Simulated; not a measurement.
# Cs2, PBE: a self-consistent calculation at fixed positions

Program: an electronic-structure code (development build), plane waves with its own PAW datasets. The system is an isolated atom, molecule or cluster in a periodic box.

## Input

Lengths are in Å, energies in eV and positions fractional. Keys for the starting density, mixing and convergence are left out.

```yaml
crystal:
  lattice:
    - [13.283408, 0.0, 0.0]
    - [0.0, 9.444269, 0.0]
    - [0.0, 0.0, 10.410632]
  atoms:
    - { symbol: Cs, position: [0.614707, 0.162366, 0.349122] }
    - { symbol: Cs, position: [0.915251, 0.269424, 0.271569] }
kpoints:
  mp_grid: { grid: [1, 1, 1], shift: [0.0, 0.0, 0.0] }
magnetization:
  spin_polarized: false
scf:
  occupations: { method: fermi_dirac }
  lower_state_search: "off"
hamiltonian:
  pseudopotentials: { kind: paw }
  xc: pbe
basis:
  ecutwfc: 420
```

## Result

- Free energy: -11340.7668 eV per cell, -5670.3834 eV per atom (its zero depends on the PAW datasets)
- Energy extrapolated to zero smearing: -11340.7600 eV per cell
- Valence electrons: 18
- k-points at the start of the run: 1
- Spin: not polarised

Electrons near each atom are the smooth valence density's integral over a sphere (radii in Å: Cs 1.40). The spheres may overlap, only waves up to 11 Å⁻¹ are summed, and the values aren't ionic charges.

| Atom | Electrons |
|---|---|
| Cs 1 | 6.65 |
| Cs 2 | 6.65 |

Long-wave Fourier components of the smooth valence density, as its integral over the cell times exp(-iG·r), in electrons:

| h k l | d, Å | Re | Im |
|---|---|---|---|
| 1 0 0 | 13.283 | 0.93 | 9.87 |
| 0 0 1 | 10.411 | -5.70 | -14.3 |
| 0 1 0 | 9.444 | 3.09 | -14.2 |
| 1 0 1 | 8.194 | 10.1 | -5.18 |
| 1 0 -1 | 8.194 | -5.45 | -1.60 |
| 1 1 0 | 7.697 | 4.23 | 0.51 |
| 1 -1 0 | 7.697 | -11.3 | 3.60 |
| 0 1 1 | 6.995 | -13.6 | 2.27 |
| 0 1 -1 | 6.995 | 9.64 | 6.50 |
| 2 0 0 | 6.642 | 3.88 | -0.74 |
| 1 1 1 | 6.189 | -1.71 | -6.47 |
| 1 1 -1 | 6.189 | -0.34 | 0.62 |
| 1 -1 1 | 6.189 | 7.76 | 9.45 |
| 1 -1 -1 | 6.189 | 0.61 | -8.61 |

This state isn't known to be the ground state.
